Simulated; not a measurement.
# Si2Ni, HSE06: a self-consistent calculation at fixed positions

Program: an electronic-structure code (development build), plane waves with its own PAW datasets. The cell matches entry 1539334 of the Crystallography Open Database, at 1.048 times its volume per atom.

## Input

Lengths are in Å, energies in eV and positions fractional. Keys for the starting density, mixing and convergence are left out.

```yaml
crystal:
  lattice:
    - [0.0, 2.73422174, 2.73422174]
    - [2.73422174, 0.0, 2.73422174]
    - [2.73422174, 2.73422174, 0.0]
  atoms:
    - { symbol: Si, position: [0.25, 0.25, 0.25] }
    - { symbol: Si, position: [0.75, 0.75, 0.75] }
    - { symbol: Ni, position: [0.0, 0.0, 0.0], spin: 2.0 }
kpoints:
  mp_grid: { grid: [3, 3, 3], shift: [0, 0, 0] }
magnetization:
  spin_polarized: true
scf:
  occupations: { method: fermi_dirac }
hamiltonian:
  pseudopotentials: { kind: paw }
  xc: hse06
basis:
  ecutwfc: 420
```

## Result

The hybrid ran on the mesh above. Its free energy and density were then corrected to a 6×6×6 mesh, by adding the change that a PBE run showed between the two meshes.

- Free energy: -7111.2523 eV per cell, -2370.4174 eV per atom (its zero depends on the PAW datasets)
- Valence electrons: 26
- k-points at the start of the run: 4
- Spin: collinear
- Total spin moment of the cell: about 0.2 μB

Electrons near each atom are the smooth valence density's integral over a sphere (radii in Å: Si 1.40, Ni 1.38). The spheres may overlap, only waves up to 11 Å⁻¹ are summed, and the values aren't ionic charges. The spin moments are the program's own, from other spheres that don't overlap.

| Atom | Electrons | Spin moment, μB |
|---|---|---|
| Si 1 | 3.52 | 0.01 |
| Si 2 | 3.52 | 0.01 |
| Ni 3 | 18.54 | 0.22 |

Long-wave Fourier components of the smooth valence density, as its integral over the cell times exp(-iG·r), in electrons:

| h k l | d, Å | Re | Im |
|---|---|---|---|
| 0 0 1 | 3.157 | 14.1 | 0.00 |
| 0 1 0 | 3.157 | 14.1 | 0.00 |
| 1 0 0 | 3.157 | 14.1 | 0.00 |
| 1 1 1 | 3.157 | 14.1 | 0.00 |
| 0 1 1 | 2.734 | 11.5 | 0.00 |
| 1 0 1 | 2.734 | 11.5 | 0.00 |
| 1 1 0 | 2.734 | 11.5 | 0.00 |
| 0 1 -1 | 1.933 | 10.0 | 0.00 |
| 1 0 -1 | 1.933 | 10.0 | 0.00 |
| 1 1 2 | 1.933 | 10.0 | 0.00 |
| 1 2 1 | 1.933 | 10.0 | 0.00 |
| 1 -1 0 | 1.933 | 10.0 | 0.00 |
| 2 1 1 | 1.933 | 10.0 | 0.00 |
| 1 1 -1 | 1.649 | 8.58 | 0.00 |

This state isn't known to be the ground state.
